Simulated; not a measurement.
# NaBa2RuO6, PBE0: a self-consistent calculation at fixed positions

Program: an electronic-structure code (development build), plane waves with its own PAW datasets. The cell is a known structure type with other elements put in, at an estimated volume. It was generated, and needn't be a real material.

## Input

Lengths are in Å, energies in eV and positions fractional. Keys for the starting density, mixing and convergence are left out.

```yaml
crystal:
  lattice:
    - [0.0, 4.194122, 4.194122]
    - [4.194122, 0.0, 4.194122]
    - [4.194122, 4.194122, 0.0]
  atoms:
    - { symbol: Na, position: [0.5, 0.5, 0.5] }
    - { symbol: Ba, position: [0.25, 0.25, 0.25] }
    - { symbol: Ba, position: [0.75, 0.75, 0.75] }
    - { symbol: Ru, position: [0.0, 0.0, 0.0] }
    - { symbol: O, position: [0.776, 0.224, 0.224] }
    - { symbol: O, position: [0.224, 0.776, 0.224] }
    - { symbol: O, position: [0.224, 0.776, 0.776] }
    - { symbol: O, position: [0.776, 0.224, 0.776] }
    - { symbol: O, position: [0.224, 0.224, 0.776] }
    - { symbol: O, position: [0.776, 0.776, 0.224] }
kpoints:
  mp_grid: { grid: [2, 2, 2], shift: [0, 0, 0] }
magnetization:
  spin_polarized: false
scf:
  occupations: { method: fermi_dirac }
hamiltonian:
  pseudopotentials: { kind: paw }
  xc: pbe0
basis:
  ecutwfc: 420
```

## Result

The hybrid ran on the mesh above. Its free energy and density were then corrected to a 4×4×4 mesh, by adding the change that a PBE run showed between the two meshes.

- Free energy: -22678.5965 eV per cell, -2267.8597 eV per atom (its zero depends on the PAW datasets)
- Valence electrons: 81
- k-points at the start of the run: 3
- Spin: not polarised

Electrons near each atom are the smooth valence density's integral over a sphere (radii in Å: Na 1.40, Ba 1.40, Ru 1.40, O 0.95). The spheres may overlap, only waves up to 11 Å⁻¹ are summed, and the values aren't ionic charges.

| Atom | Electrons |
|---|---|
| Na 1 | 8.54 |
| Ba 2 | 7.31 |
| Ba 3 | 7.31 |
| Ru 4 | 16.50 |
| O 5 | 5.68 |
| O 6 | 5.68 |
| O 7 | 5.68 |
| O 8 | 5.68 |
| O 9 | 5.68 |
| O 10 | 5.68 |

Long-wave Fourier components of the smooth valence density, as its integral over the cell times exp(-iG·r), in electrons:

| h k l | d, Å | Re | Im |
|---|---|---|---|
| 0 0 1 | 4.843 | 10.1 | 0.00 |
| 0 1 0 | 4.843 | 10.1 | 0.00 |
| 1 0 0 | 4.843 | 10.1 | 0.00 |
| 1 1 1 | 4.843 | 10.1 | 0.00 |
| 0 1 1 | 4.194 | 19.4 | 0.00 |
| 1 0 1 | 4.194 | 19.4 | 0.00 |
| 1 1 0 | 4.194 | 19.4 | 0.00 |
| 1 2 1 | 2.966 | 14.4 | 0.00 |
| 2 1 1 | 2.966 | 14.4 | 0.00 |
| 0 1 -1 | 2.966 | 14.4 | 0.00 |
| 1 0 -1 | 2.966 | 14.4 | 0.00 |
| 1 1 2 | 2.966 | 14.4 | 0.00 |
| 1 -1 0 | 2.966 | 14.4 | 0.00 |
| 0 1 2 | 2.529 | 0.43 | 0.00 |

This state isn't known to be the ground state.
